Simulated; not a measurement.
# SiI6, r2SCAN: a self-consistent calculation at fixed positions

Program: an electronic-structure code (development build), plane waves with its own PAW datasets. The system is an isolated atom, molecule or cluster in a periodic box.

## Input

Lengths are in Å, energies in eV and positions fractional. Keys for the starting density, mixing and convergence are left out.

```yaml
crystal:
  lattice:
    - [12.049138, 0.0, 0.0]
    - [0.0, 12.680303, 0.0]
    - [0.0, 0.0, 12.466739]
  atoms:
    - { symbol: Si, position: [0.503241393, 0.510927971, 0.502798741] }
    - { symbol: I, position: [0.578085711, 0.65621271, 0.557958523] }
    - { symbol: I, position: [0.638204242, 0.401784618, 0.584634874] }
    - { symbol: I, position: [0.428758324, 0.34378729, 0.43122914] }
    - { symbol: I, position: [0.361795758, 0.598414898, 0.410955202] }
    - { symbol: I, position: [0.609485374, 0.50677397, 0.34967661] }
    - { symbol: I, position: [0.394247528, 0.496592285, 0.65032339] }
kpoints:
  mp_grid: { grid: [1, 1, 1], shift: [0.0, 0.0, 0.0] }
magnetization:
  spin_polarized: false
scf:
  occupations: { method: fermi_dirac }
  lower_state_search: "off"
hamiltonian:
  pseudopotentials: { kind: paw }
  xc: r2scan
basis:
  ecutwfc: 500
```

## Result

- Free energy: -45802.0303 eV per cell, -6543.1472 eV per atom (its zero depends on the PAW datasets)
- Energy extrapolated to zero smearing: -45801.8400 eV per cell
- Valence electrons: 106
- k-points at the start of the run: 1
- Spin: not polarised

Electrons near each atom are the smooth valence density's integral over a sphere (radii in Å: Si 1.40, I 1.40). The spheres may overlap, only waves up to 11 Å⁻¹ are summed, and the values aren't ionic charges.

| Atom | Electrons |
|---|---|
| Si 1 | 5.01 |
| I 2 | 15.36 |
| I 3 | 15.22 |
| I 4 | 15.16 |
| I 5 | 15.24 |
| I 6 | 15.25 |
| I 7 | 15.27 |

Long-wave Fourier components of the smooth valence density, as its integral over the cell times exp(-iG·r), in electrons:

| h k l | d, Å | Re | Im |
|---|---|---|---|
| 0 1 0 | 12.680 | -81.5 | 0.59 |
| 0 0 1 | 12.467 | -81.2 | -1.36 |
| 1 0 0 | 12.049 | -79.5 | 0.97 |
| 0 1 1 | 8.890 | 60.4 | 0.14 |
| 0 1 -1 | 8.890 | 60.2 | -1.41 |
| 1 1 0 | 8.735 | 61.8 | -0.92 |
| 1 -1 0 | 8.735 | 58.9 | -0.47 |
| 1 0 1 | 8.664 | 59.2 | -0.13 |
| 1 0 -1 | 8.664 | 63.2 | -2.13 |
| 1 1 1 | 7.154 | -45.7 | 0.82 |
| 1 1 -1 | 7.154 | -45.0 | 1.40 |
| 1 -1 1 | 7.154 | -48.9 | -0.24 |
| 1 -1 -1 | 7.154 | -39.3 | 1.09 |
| 0 2 0 | 6.340 | 30.9 | -1.04 |

This state isn't known to be the ground state.
